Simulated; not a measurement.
# Sb4Se4I4, r2SCAN: a self-consistent calculation at fixed positions

Program: an electronic-structure code (development build), plane waves with its own PAW datasets. The cell is strained, with displaced atoms. It was generated, and needn't be a real material.

## Input

Lengths are in Å, energies in eV and positions fractional. Keys for the starting density, mixing and convergence are left out.

```yaml
crystal:
  lattice:
    - [8.853433, -0.040636, 0.083677]
    - [-0.019281, 4.124874, -0.021573]
    - [0.100166, -0.054427, 10.344644]
  atoms:
    - { symbol: Sb, position: [0.107945, 0.268635, 0.118483] }
    - { symbol: Sb, position: [0.37437, 0.780411, 0.633285] }
    - { symbol: Sb, position: [0.610946, 0.270619, 0.382911] }
    - { symbol: Sb, position: [0.894088, 0.747157, 0.863154] }
    - { symbol: Se, position: [0.831623, 0.291597, 0.051629] }
    - { symbol: Se, position: [0.661702, 0.747255, 0.555378] }
    - { symbol: Se, position: [0.338731, 0.248973, 0.454705] }
    - { symbol: Se, position: [0.17673, 0.752351, 0.941841] }
    - { symbol: I, position: [0.520206, 0.217143, 0.820784] }
    - { symbol: I, position: [0.998068, 0.717129, 0.331465] }
    - { symbol: I, position: [0.015971, 0.278588, 0.670247] }
    - { symbol: I, position: [0.48506, 0.746838, 0.173842] }
kpoints:
  mp_grid: { grid: [2, 5, 2], shift: [0.0, 0.5, 0.5] }
magnetization:
  spin_polarized: false
scf:
  occupations: { method: fermi_dirac }
  lower_state_search: "off"
hamiltonian:
  pseudopotentials: { kind: paw }
  xc: r2scan
basis:
  ecutwfc: 500
```

## Result

- Free energy: -78024.9437 eV per cell, -6502.0786 eV per atom (its zero depends on the PAW datasets)
- Energy extrapolated to zero smearing: -78024.9436 eV per cell
- Valence electrons: 192
- k-points at the start of the run: 10
- Spin: not polarised

Electrons near each atom are the smooth valence density's integral over a sphere (radii in Å: Sb 1.40, Se 1.40, I 1.40). The spheres may overlap, only waves up to 11 Å⁻¹ are summed, and the values aren't ionic charges.

| Atom | Electrons |
|---|---|
| Sb 1 | 12.91 |
| Sb 2 | 12.90 |
| Sb 3 | 12.95 |
| Sb 4 | 12.88 |
| Se 5 | 14.99 |
| Se 6 | 15.01 |
| Se 7 | 15.06 |
| Se 8 | 14.98 |
| I 9 | 15.09 |
| I 10 | 15.08 |
| I 11 | 15.10 |
| I 12 | 15.08 |

Long-wave Fourier components of the smooth valence density, as the integral over the cell of the density times exp(-iG·r), in electrons:

| h k l | d, Å | Re | Im |
|---|---|---|---|
| 0 0 1 | 10.343 | -1.86 | 3.92 |
| 1 0 0 | 8.852 | -0.45 | -2.29 |
| 1 0 1 | 6.789 | 27.8 | 0.27 |
| 1 0 -1 | 6.663 | 26.9 | -0.10 |
| 0 0 2 | 5.171 | 10.9 | -1.02 |
| 1 0 2 | 4.503 | -5.01 | 0.64 |
| 1 0 -2 | 4.429 | 4.05 | -1.08 |
| 2 0 0 | 4.426 | 31.9 | -2.21 |
| 0 1 0 | 4.125 | -6.55 | 0.61 |
| 2 0 1 | 4.097 | -10.5 | -0.97 |
| 2 0 -1 | 4.041 | 6.68 | 3.20 |
| 0 1 -1 | 3.845 | 2.29 | -5.88 |
| 0 1 1 | 3.818 | -3.99 | 7.58 |
| 1 -1 0 | 3.752 | -12.3 | -4.43 |

This state isn't known to be the ground state.
